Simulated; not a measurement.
# ZnF6Rb2, PBE: a self-consistent calculation at fixed positions

Program: an electronic-structure code (development build), plane waves with its own PAW datasets. The cell is a known structure type with other elements put in, then strained and with its atoms displaced. It was generated, and needn't be a real material.

## Input

Lengths are in Å, energies in eV and positions fractional. Keys for the starting density, mixing and convergence are left out.

```yaml
crystal:
  lattice:
    - [-0.076032, 4.502535, 4.298845]
    - [4.357697, -0.031134, 4.253946]
    - [4.326453, 4.426393, 0.000109]
  atoms:
    - { symbol: Zn, position: [0.995038, 0.00774, 0.001823] }
    - { symbol: F, position: [0.792923, 0.222699, 0.203561] }
    - { symbol: F, position: [0.217945, 0.78545, 0.231209] }
    - { symbol: F, position: [0.191938, 0.768588, 0.808513] }
    - { symbol: F, position: [0.800557, 0.191431, 0.780054] }
    - { symbol: F, position: [0.208843, 0.206986, 0.784153] }
    - { symbol: F, position: [0.775739, 0.797579, 0.203356] }
    - { symbol: Rb, position: [0.238838, 0.258067, 0.236724] }
    - { symbol: Rb, position: [0.734274, 0.740346, 0.773774] }
kpoints:
  mp_grid: { grid: [4, 4, 4], shift: [0.0, 0.0, 0.0] }
magnetization:
  spin_polarized: false
scf:
  occupations: { method: fermi_dirac }
  lower_state_search: "off"
hamiltonian:
  pseudopotentials: { kind: paw }
  xc: pbe
basis:
  ecutwfc: 420
```

## Result

- Free energy: -14705.1505 eV per cell, -1633.9056 eV per atom (its zero depends on the PAW datasets)
- Energy extrapolated to zero smearing: -14705.0034 eV per cell
- Valence electrons: 72
- k-points at the start of the run: 36
- Spin: not polarised

Electrons near each atom are the smooth valence density's integral over a sphere (radii in Å: Zn 1.40, F 0.96, Rb 1.40). The spheres may overlap, only waves up to 11 Å⁻¹ are summed, and the values aren't ionic charges.

| Atom | Electrons |
|---|---|
| Zn 1 | 12.95 |
| F 2 | 6.65 |
| F 3 | 6.60 |
| F 4 | 6.62 |
| F 5 | 6.64 |
| F 6 | 6.66 |
| F 7 | 6.63 |
| Rb 8 | 7.45 |
| Rb 9 | 7.45 |

Long-wave Fourier components of the smooth valence density, as its integral over the cell times exp(-iG·r), in electrons:

| h k l | d, Å | Re | Im |
|---|---|---|---|
| 1 0 0 | 5.128 | 20.0 | 0.42 |
| 0 1 0 | 5.058 | 18.6 | -0.20 |
| 0 0 1 | 5.014 | 20.9 | -0.28 |
| 1 1 1 | 5.013 | 16.0 | -0.06 |
| 1 0 1 | 4.479 | 11.3 | 1.89 |
| 0 1 1 | 4.379 | 11.5 | 0.65 |
| 1 1 0 | 4.276 | 11.7 | -0.49 |
| 1 -1 0 | 3.170 | 8.89 | 3.14 |
| 2 1 1 | 3.108 | 7.65 | 1.78 |
| 1 1 2 | 3.094 | 7.36 | 1.72 |
| 0 1 -1 | 3.077 | 8.22 | 0.14 |
| 1 0 -1 | 3.075 | 9.11 | 0.26 |
| 1 2 1 | 3.044 | 7.56 | -0.80 |
| 2 0 1 | 2.712 | 5.52 | 1.70 |

This state isn't known to be the ground state.
